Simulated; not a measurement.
# Te7Os4, PBE: a self-consistent calculation at fixed positions

Program: an electronic-structure code (development build), plane waves with its own PAW datasets. The cell is a crystal's, with a point defect. It was generated, and needn't be a real material.

## Input

Lengths are in Å, energies in eV and positions fractional. Keys for the starting density, mixing and convergence are left out.

```yaml
crystal:
  lattice:
    - [6.430525, -0.041814, -0.019662]
    - [-0.041814, 6.509975, 0.046326]
    - [-0.019662, 0.046326, 6.463694]
  atoms:
    - { symbol: Te, position: [0.373924, 0.381142, 0.367272] }
    - { symbol: Te, position: [0.124449, 0.618232, 0.870793] }
    - { symbol: Te, position: [0.868318, 0.116746, 0.62355] }
    - { symbol: Te, position: [0.627464, 0.622732, 0.615656] }
    - { symbol: Te, position: [0.875471, 0.379441, 0.122946] }
    - { symbol: Te, position: [0.128562, 0.877044, 0.379489] }
    - { symbol: Te, position: [0.390625, 0.120797, 0.880285] }
    - { symbol: Os, position: [0.010702, 0.998046, 0.000993] }
    - { symbol: Os, position: [0.503153, 0.00539, 0.499954] }
    - { symbol: Os, position: [0.505922, 0.494663, 0.00579] }
    - { symbol: Os, position: [0.015153, 0.509179, 0.513983] }
kpoints:
  mp_grid: { grid: [3, 3, 3], shift: [0.5, 0.0, 0.0] }
magnetization:
  spin_polarized: false
scf:
  occupations: { method: fermi_dirac }
  lower_state_search: "off"
hamiltonian:
  pseudopotentials: { kind: paw }
  xc: pbe
basis:
  ecutwfc: 420
```

## Result

- Free energy: -94393.9873 eV per cell, -8581.2716 eV per atom (its zero depends on the PAW datasets)
- Energy extrapolated to zero smearing: -94393.9325 eV per cell
- Valence electrons: 176
- k-points at the start of the run: 14
- Spin: not polarised

Electrons near each atom are the smooth valence density's integral over a sphere (radii in Å: Te 1.40, Os 1.40). The spheres may overlap, only waves up to 11 Å⁻¹ are summed, and the values aren't ionic charges.

| Atom | Electrons |
|---|---|
| Te 1 | 14.25 |
| Te 2 | 14.27 |
| Te 3 | 14.22 |
| Te 4 | 14.19 |
| Te 5 | 14.20 |
| Te 6 | 14.24 |
| Te 7 | 14.07 |
| Os 8 | 14.76 |
| Os 9 | 14.85 |
| Os 10 | 14.86 |
| Os 11 | 14.98 |

Long-wave Fourier components of the smooth valence density, as its integral over the cell times exp(-iG·r), in electrons:

| h k l | d, Å | Re | Im |
|---|---|---|---|
| 0 1 0 | 6.509 | -10.2 | -9.10 |
| 0 0 1 | 6.463 | -10.1 | 9.71 |
| 1 0 0 | 6.430 | 8.51 | -10.1 |
| 0 1 1 | 4.619 | -12.9 | -2.04 |
| 1 -1 0 | 4.604 | -1.65 | -13.5 |
| 1 0 -1 | 4.572 | 12.5 | -1.53 |
| 0 1 -1 | 4.554 | 0.05 | -14.5 |
| 1 1 0 | 4.545 | 11.8 | 3.40 |
| 1 0 1 | 4.545 | -1.57 | -9.72 |
| 1 -1 -1 | 3.776 | 19.9 | -6.45 |
| 1 1 1 | 3.728 | 17.3 | -11.5 |
| 1 -1 1 | 3.725 | 3.90 | -13.1 |
| 1 1 -1 | 3.708 | 20.9 | 6.92 |
| 0 2 0 | 3.255 | 43.7 | -10.8 |

This state isn't known to be the ground state.
